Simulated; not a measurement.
# Os2C2O6, a composed functional: a self-consistent calculation at fixed positions

Program: an electronic-structure code (development build), plane waves with its own PAW datasets. The cell is a known structure type with other elements put in, at an estimated volume. It was generated, and needn't be a real material.

## Input

Lengths are in Å, energies in eV and positions fractional. Keys for the starting density, mixing and convergence are left out.

```yaml
crystal:
  lattice:
    - [4.621214, 0.0, 0.0]
    - [-2.310607, 4.002096, 0.0]
    - [-2.310607, 1.334032, 4.97433]
  atoms:
    - { symbol: Os, position: [0.0, 0.0, 0.0] }
    - { symbol: Os, position: [0.5, 0.5, 0.5] }
    - { symbol: C, position: [0.25, 0.75, 0.75] }
    - { symbol: C, position: [0.75, 0.25, 0.25] }
    - { symbol: O, position: [0.5264, 0.75, 0.75] }
    - { symbol: O, position: [0.25, 0.0264, 0.75] }
    - { symbol: O, position: [0.9736, 0.4736, 0.75] }
    - { symbol: O, position: [0.4736, 0.25, 0.25] }
    - { symbol: O, position: [0.75, 0.9736, 0.25] }
    - { symbol: O, position: [0.0264, 0.5264, 0.25] }
kpoints:
  mp_grid: { grid: [5, 5, 4], shift: [0.0, 0.0, 0.0] }
magnetization:
  spin_polarized: false
scf:
  occupations: { method: fermi_dirac }
  lower_state_search: "off"
hamiltonian:
  pseudopotentials: { kind: paw }
  xc: { exchange: pbe, correlation: lyp }
basis:
  ecutwfc: 420
```

## Result

- Free energy: -26642.8948 eV per cell, -2664.2895 eV per atom (its zero depends on the PAW datasets)
- Energy extrapolated to zero smearing: -26642.8931 eV per cell
- Valence electrons: 76
- k-points at the start of the run: 33
- Spin: not polarised

Electrons near each atom are the smooth valence density's integral over a sphere (radii in Å: Os 1.40, C 1.06, O 0.95). The spheres may overlap, only waves up to 11 Å⁻¹ are summed, and the values aren't ionic charges.

| Atom | Electrons |
|---|---|
| Os 1 | 15.08 |
| Os 2 | 15.08 |
| C 3 | 6.10 |
| C 4 | 6.10 |
| O 5 | 6.05 |
| O 6 | 6.05 |
| O 7 | 6.05 |
| O 8 | 6.05 |
| O 9 | 6.05 |
| O 10 | 6.05 |

Long-wave Fourier components of the smooth valence density, as its integral over the cell times exp(-iG·r), in electrons:

| h k l | d, Å | Re | Im |
|---|---|---|---|
| 0 1 1 | 3.527 | 9.75 | 0.00 |
| 1 0 -1 | 3.527 | 9.75 | 0.00 |
| 1 -1 0 | 3.527 | 9.75 | 0.00 |
| 0 1 -1 | 2.729 | 25.7 | 0.00 |
| 1 0 1 | 2.729 | 25.7 | 0.00 |
| 1 -1 -2 | 2.729 | 25.7 | 0.00 |
| 0 0 2 | 2.487 | -11.4 | 0.00 |
| 1 1 0 | 2.311 | 6.96 | 0.00 |
| 1 -2 -1 | 2.311 | 6.96 | 0.00 |
| 2 -1 -1 | 2.311 | 6.96 | 0.00 |
| 1 1 1 | 2.096 | 14.7 | 0.00 |
| 1 1 -1 | 2.096 | -14.7 | 0.00 |
| 1 -2 0 | 2.096 | 14.7 | 0.00 |
| 1 -2 -2 | 2.096 | -14.7 | 0.00 |

This state isn't known to be the ground state.
